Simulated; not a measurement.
# Zr2Zn4, a composed functional: a self-consistent calculation at fixed positions

Program: an electronic-structure code (development build), plane waves with its own PAW datasets. The cell is a known structure type with other elements put in, at an estimated volume, with no exact symmetry. It was generated, and needn't be a real material.

## Input

Lengths are in Å, energies in eV and positions fractional. Keys for the starting density, mixing and convergence are left out.

```yaml
crystal:
  lattice:
    - [-0.06876234, 3.73787699, 3.65953399]
    - [3.78436659, -0.04910915, 3.63988181]
    - [3.72852958, 3.66238882, 0.00672685]
  atoms:
    - { symbol: Zr, position: [0.055557, 0.001597, 0.980362] }
    - { symbol: Zr, position: [0.314164, 0.132483, 0.244058] }
    - { symbol: Zn, position: [0.590802, 0.594602, 0.688564] }
    - { symbol: Zn, position: [0.185155, 0.609642, 0.565076] }
    - { symbol: Zn, position: [0.597486, 0.588286, 0.221576] }
    - { symbol: Zn, position: [0.617762, 0.145916, 0.640219] }
kpoints:
  mp_grid: { grid: [4, 4, 4], shift: [0.5, 0.0, 0.5] }
magnetization:
  spin_polarized: false
scf:
  occupations: { method: fermi_dirac }
  lower_state_search: "off"
hamiltonian:
  pseudopotentials: { kind: paw }
  xc:
    exchange: { pbe: { weight: 1.0, kappa: 0.859, mu: 0.1825 } }
    correlation: pbesol
basis:
  ecutwfc: 420
```

## Result

- Free energy: -21570.0315 eV per cell, -3595.0053 eV per atom (its zero depends on the PAW datasets)
- Energy extrapolated to zero smearing: -21569.9419 eV per cell
- Valence electrons: 72
- k-points at the start of the run: 32
- Spin: not polarised

Electrons near each atom are the smooth valence density's integral over a sphere (radii in Å: Zr 1.40, Zn 1.40). The spheres may overlap, only waves up to 11 Å⁻¹ are summed, and the values aren't ionic charges.

| Atom | Electrons |
|---|---|
| Zr 1 | 10.01 |
| Zr 2 | 10.20 |
| Zn 3 | 11.51 |
| Zn 4 | 11.86 |
| Zn 5 | 11.92 |
| Zn 6 | 11.63 |

Long-wave Fourier components of the smooth valence density, as the integral over the cell of the density times exp(-iG·r), in electrons:

| h k l | d, Å | Re | Im |
|---|---|---|---|
| 1 0 0 | 4.356 | -15.5 | -1.86 |
| 0 1 0 | 4.325 | -4.40 | 3.04 |
| 1 1 1 | 4.253 | -10.8 | -5.95 |
| 0 0 1 | 4.242 | -8.90 | 3.81 |
| 0 1 1 | 3.789 | 10.1 | -4.12 |
| 1 0 1 | 3.723 | 2.01 | 0.30 |
| 1 1 0 | 3.646 | 10.7 | -3.88 |
| 1 -1 0 | 2.701 | 7.88 | -4.50 |
| 1 0 -1 | 2.632 | 11.8 | 1.05 |
| 1 2 1 | 2.623 | 7.29 | 5.74 |
| 2 1 1 | 2.614 | 9.38 | -3.69 |
| 1 1 2 | 2.613 | 11.2 | 11.5 |
| 0 1 -1 | 2.596 | 9.49 | -0.83 |
| 1 -1 -1 | 2.298 | 17.0 | 5.67 |

This state isn't known to be the ground state.
